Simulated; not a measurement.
# DyTe, r2SCAN: a self-consistent calculation at fixed positions

Program: an electronic-structure code (development build), plane waves with its own PAW datasets. The cell is a known structure type with other elements put in, then strained and with its atoms displaced. It was generated, and needn't be a real material.

## Input

Lengths are in Å, energies in eV and positions fractional. Keys for the starting density, mixing and convergence are left out.

```yaml
crystal:
  lattice:
    - [0.13811, 3.306847, 3.271445]
    - [3.34212, 0.04568, 3.363876]
    - [3.382012, 3.439168, 0.005788]
  atoms:
    - { symbol: Dy, position: [0.852415, 0.000124, 0.084545] }
    - { symbol: Te, position: [0.573142, 0.407306, 0.500758] }
kpoints:
  mp_grid: { grid: [5, 5, 5], shift: [0.0, 0.0, 0.5] }
magnetization:
  spin_polarized: false
scf:
  occupations: { method: fermi_dirac }
  lower_state_search: standard
hamiltonian:
  pseudopotentials: { kind: paw }
  xc: r2scan
basis:
  ecutwfc: 500
```

## Result

- Free energy: -17611.0296 eV per cell, -8805.5148 eV per atom (its zero depends on the PAW datasets)
- Energy extrapolated to zero smearing: -17610.8445 eV per cell
- Valence electrons: 36
- k-points at the start of the run: 63
- Spin: not polarised

Electrons near each atom are the smooth valence density's integral over a sphere (radii in Å: Dy 1.40, Te 1.40). The spheres may overlap, only waves up to 11 Å⁻¹ are summed, and the values aren't ionic charges.

| Atom | Electrons |
|---|---|
| Dy 1 | 17.88 |
| Te 2 | 14.28 |

Long-wave Fourier components of the smooth valence density, as its integral over the cell times exp(-iG·r), in electrons:

| h k l | d, Å | Re | Im |
|---|---|---|---|
| 1 1 1 | 3.905 | 2.19 | 4.34 |
| 0 0 1 | 3.894 | 1.21 | -7.45 |
| 0 1 0 | 3.833 | 5.15 | -6.31 |
| 1 0 0 | 3.693 | -1.31 | 16.5 |
| 1 0 1 | 3.346 | 21.8 | 0.65 |
| 1 1 0 | 3.313 | 18.3 | 12.1 |
| 0 1 1 | 3.288 | 20.1 | -1.28 |
| 1 1 2 | 2.411 | 18.0 | -0.59 |
| 0 1 -1 | 2.387 | 15.3 | 9.47 |
| 1 2 1 | 2.370 | 15.3 | 8.77 |
| 2 1 1 | 2.323 | 9.32 | 7.67 |
| 1 0 -1 | 2.299 | 7.50 | 7.10 |
| 1 -1 0 | 2.284 | 9.66 | 2.12 |
| 1 0 2 | 2.053 | 3.56 | 1.44 |

This state isn't known to be the ground state.
